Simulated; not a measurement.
# Ta4Te4Se4Ga, a composed functional: a self-consistent calculation at fixed positions

Program: an electronic-structure code (development build), plane waves with its own PAW datasets. The cell matches entry 4000751 of the Crystallography Open Database, at 1.035 times its volume per atom.

## Input

Lengths are in Å, energies in eV and positions fractional. Keys for the starting density, mixing and convergence are left out.

```yaml
crystal:
  lattice:
    - [0.0, 5.484106, 5.484106]
    - [5.484106, 0.0, 5.484106]
    - [5.484106, 5.484106, 0.0]
  atoms:
    - { symbol: Ta, position: [0.5985, 0.5985, 0.5985] }
    - { symbol: Ta, position: [0.2045, 0.5985, 0.5985] }
    - { symbol: Ta, position: [0.5985, 0.5985, 0.2045] }
    - { symbol: Ta, position: [0.5985, 0.2045, 0.5985] }
    - { symbol: Te, position: [0.86367, 0.86367, 0.86367] }
    - { symbol: Te, position: [0.40899, 0.86367, 0.86367] }
    - { symbol: Te, position: [0.86367, 0.86367, 0.40899] }
    - { symbol: Te, position: [0.86367, 0.40899, 0.86367] }
    - { symbol: Se, position: [0.36673, 0.36673, 0.36673] }
    - { symbol: Se, position: [0.89981, 0.36673, 0.36673] }
    - { symbol: Se, position: [0.36673, 0.36673, 0.89981] }
    - { symbol: Se, position: [0.36673, 0.89981, 0.36673] }
    - { symbol: Ga, position: [0.0, 0.0, 0.0] }
kpoints:
  mp_grid: { grid: [3, 3, 3], shift: [0.0, 0.0, 0.0] }
magnetization:
  spin_polarized: false
scf:
  occupations: { method: methfessel_paxton, width: 0.0339 }
  lower_state_search: "off"
hamiltonian:
  pseudopotentials: { kind: paw }
  xc:
    exchange: { pbe: { weight: 1.0, kappa: 0.88, mu: 0.248 } }
    correlation: { pbe: { weight: 1.0, beta: 0.0712 } }
basis:
  ecutwfc: 420
```

## Result

- Free energy: -93646.5788 eV per cell, -7203.5830 eV per atom (its zero depends on the PAW datasets)
- Energy extrapolated to zero smearing: -93646.5779 eV per cell
- Valence electrons: 193
- k-points at the start of the run: 4
- Spin: not polarised

Electrons near each atom are the smooth valence density's integral over a sphere (radii in Å: Ta 1.40, Te 1.40, Se 1.40, Ga 1.40). The spheres may overlap, only waves up to 11 Å⁻¹ are summed, and the values aren't ionic charges.

| Atom | Electrons |
|---|---|
| Ta 1 | 11.16 |
| Ta 2 | 11.16 |
| Ta 3 | 11.16 |
| Ta 4 | 11.16 |
| Te 5 | 14.24 |
| Te 6 | 14.24 |
| Te 7 | 14.24 |
| Te 8 | 14.24 |
| Se 9 | 15.14 |
| Se 10 | 15.14 |
| Se 11 | 15.14 |
| Se 12 | 15.14 |
| Ga 13 | 12.13 |

Long-wave Fourier components of the smooth valence density, as its integral over the cell times exp(-iG·r), in electrons:

| h k l | d, Å | Re | Im |
|---|---|---|---|
| 0 0 1 | 6.332 | -13.6 | 8.72 |
| 0 1 0 | 6.332 | -13.6 | 8.72 |
| 1 0 0 | 6.332 | -13.6 | 8.72 |
| 1 1 1 | 6.332 | -13.6 | -8.72 |
| 0 1 1 | 5.484 | 11.5 | 0.00 |
| 1 0 1 | 5.484 | 11.5 | 0.00 |
| 1 1 0 | 5.484 | 11.5 | 0.00 |
| 0 1 -1 | 3.878 | 15.2 | 0.00 |
| 1 0 -1 | 3.878 | 15.2 | 0.00 |
| 1 1 2 | 3.878 | 15.2 | 0.00 |
| 1 2 1 | 3.878 | 15.2 | 0.00 |
| 1 -1 0 | 3.878 | 15.2 | 0.00 |
| 2 1 1 | 3.878 | 15.2 | 0.00 |
| 0 1 2 | 3.307 | 16.9 | 6.96 |

This state isn't known to be the ground state.
